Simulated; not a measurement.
# C2H6, a composed functional: a self-consistent calculation at fixed positions

Program: an electronic-structure code (development build), plane waves with its own PAW datasets. The system is an isolated atom, molecule or cluster in a periodic box.

## Input

Lengths are in Å, energies in eV and positions fractional. Keys for the starting density, mixing and convergence are left out.

```yaml
crystal:
  lattice:
    - [11.458098, 0.0, 0.0]
    - [0.0, 11.777295, 0.0]
    - [0.0, 0.0, 11.930365]
  atoms:
    - { symbol: C, position: [0.509662628, 0.457025738, 0.530115094] }
    - { symbol: C, position: [0.451503456, 0.533968372, 0.446464501] }
    - { symbol: H, position: [0.587775639, 0.419917245, 0.492831375] }
    - { symbol: H, position: [0.442894493, 0.401051974, 0.561673673] }
    - { symbol: H, position: [0.535703289, 0.499718307, 0.604093652] }
    - { symbol: H, position: [0.412224361, 0.598948026, 0.491049963] }
    - { symbol: H, position: [0.538269317, 0.584077082, 0.419399886] }
    - { symbol: H, position: [0.41784316, 0.490400843, 0.395906348] }
kpoints:
  mp_grid: { grid: [1, 1, 1], shift: [0.0, 0.0, 0.0] }
magnetization:
  spin_polarized: false
scf:
  occupations: { method: fermi_dirac }
  lower_state_search: "off"
hamiltonian:
  pseudopotentials: { kind: paw }
  xc:
    exchange: { pbe: { weight: 1.0, kappa: 1.269, mu: 0.1817 } }
    correlation: lda
basis:
  ecutwfc: 420
```

## Result

- Free energy: -608.8308 eV per cell, -76.1039 eV per atom (its zero depends on the PAW datasets)
- Energy extrapolated to zero smearing: -608.8308 eV per cell
- Valence electrons: 14
- k-points at the start of the run: 1
- Spin: not polarised

Electrons near each atom are the smooth valence density's integral over a sphere (radii in Å: C 1.06, H 0.66). The spheres may overlap, only waves up to 11 Å⁻¹ are summed, and the values aren't ionic charges.

| Atom | Electrons |
|---|---|
| C 1 | 4.72 |
| C 2 | 4.86 |
| H 3 | 0.89 |
| H 4 | 0.91 |
| H 5 | 0.94 |
| H 6 | 0.96 |
| H 7 | 0.78 |
| H 8 | 1.20 |

Long-wave Fourier components of the smooth valence density, as its integral over the cell times exp(-iG·r), in electrons:

| h k l | d, Å | Re | Im |
|---|---|---|---|
| 0 0 1 | 11.930 | -12.7 | -0.76 |
| 0 1 0 | 11.777 | -12.7 | -0.25 |
| 1 0 0 | 11.458 | -12.8 | -1.29 |
| 0 1 1 | 8.381 | 12.4 | 1.00 |
| 0 1 -1 | 8.381 | 10.6 | -0.43 |
| 1 0 1 | 8.264 | 11.0 | 1.76 |
| 1 0 -1 | 8.264 | 12.2 | 0.53 |
| 1 1 0 | 8.213 | 12.2 | 1.44 |
| 1 -1 0 | 8.213 | 11.2 | 0.90 |
| 1 1 1 | 6.765 | -11.3 | -2.02 |
| 1 1 -1 | 6.765 | -10.8 | -0.66 |
| 1 -1 1 | 6.765 | -8.60 | -1.22 |
| 1 -1 -1 | 6.765 | -11.5 | -0.25 |
| 0 0 2 | 5.965 | 9.35 | 1.20 |

This state isn't known to be the ground state.
